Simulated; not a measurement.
# Nb2O10P2, LDA: a self-consistent calculation at fixed positions

Program: an electronic-structure code (development build), plane waves with its own PAW datasets. The cell is a slab in vacuum. It was generated, and needn't be a real material.

## Input

Lengths are in Å, energies in eV and positions fractional. Keys for the starting density, mixing and convergence are left out.

```yaml
crystal:
  lattice:
    - [6.532619, 0.0, 0.0]
    - [0.069765, 6.013672, 0.0]
    - [0.0, 0.0, 13.783648]
  atoms:
    - { symbol: Nb, position: [0.249955, 0.242346, 0.213144] }
    - { symbol: Nb, position: [0.750848, 0.739641, 0.066815] }
    - { symbol: O, position: [0.261634, 0.261861, 0.062144] }
    - { symbol: O, position: [0.768485, 0.734331, 0.215776] }
    - { symbol: P, position: [0.256488, 0.743951, 0.143004] }
    - { symbol: P, position: [0.748621, 0.266171, 0.146011] }
    - { symbol: O, position: [0.761023, 0.440328, 0.080385] }
    - { symbol: O, position: [0.058371, 0.775004, 0.07316] }
    - { symbol: O, position: [0.744459, 0.061631, 0.077963] }
    - { symbol: O, position: [0.434084, 0.711835, 0.079421] }
    - { symbol: O, position: [0.249325, 0.536561, 0.194653] }
    - { symbol: O, position: [0.955732, 0.229286, 0.201684] }
    - { symbol: O, position: [0.262672, 0.939567, 0.192101] }
    - { symbol: O, position: [0.556874, 0.280083, 0.189432] }
kpoints:
  mp_grid: { grid: [3, 3, 1], shift: [0.5, 0.0, 0.0] }
magnetization:
  spin_polarized: false
scf:
  occupations: { method: methfessel_paxton, width: 0.2149 }
  lower_state_search: "off"
hamiltonian:
  pseudopotentials: { kind: paw }
  xc: lda
basis:
  ecutwfc: 420
```

## Result

- Free energy: -15886.6579 eV per cell, -1134.7613 eV per atom (its zero depends on the PAW datasets)
- Energy extrapolated to zero smearing: -15886.6579 eV per cell
- Valence electrons: 96
- k-points at the start of the run: 5
- Spin: not polarised

Electrons near each atom are the smooth valence density's integral over a sphere (radii in Å: Nb 1.40, O 0.95, P 1.39). The spheres may overlap, only waves up to 11 Å⁻¹ are summed, and the values aren't ionic charges.

| Atom | Electrons |
|---|---|
| Nb 1 | 12.31 |
| Nb 2 | 11.93 |
| O 3 | 5.38 |
| O 4 | 5.42 |
| P 5 | 11.33 |
| P 6 | 11.24 |
| O 7 | 6.21 |
| O 8 | 5.81 |
| O 9 | 5.94 |
| O 10 | 5.98 |
| O 11 | 6.15 |
| O 12 | 5.90 |
| O 13 | 6.22 |
| O 14 | 6.08 |

Long-wave Fourier components of the smooth valence density, as its integral over the cell times exp(-iG·r), in electrons:

| h k l | d, Å | Re | Im |
|---|---|---|---|
| 0 0 1 | 13.784 | 56.0 | -66.1 |
| 0 0 2 | 6.892 | -10.2 | -61.0 |
| 1 0 0 | 6.532 | 0.19 | -0.77 |
| 0 1 0 | 6.014 | -2.67 | -0.88 |
| 1 0 1 | 5.903 | -6.41 | 5.77 |
| 1 0 -1 | 5.903 | 5.54 | 6.23 |
| 0 1 1 | 5.512 | -8.06 | 7.97 |
| 0 1 -1 | 5.512 | 4.59 | 4.48 |
| 1 0 2 | 4.741 | 1.35 | 15.4 |
| 1 0 -2 | 4.741 | -2.56 | 13.5 |
| 0 0 3 | 4.595 | -25.8 | -15.4 |
| 0 1 2 | 4.531 | 1.83 | 17.0 |
| 0 1 -2 | 4.531 | -1.92 | 13.1 |
| 1 1 0 | 4.450 | -6.10 | -0.21 |

This state isn't known to be the ground state.
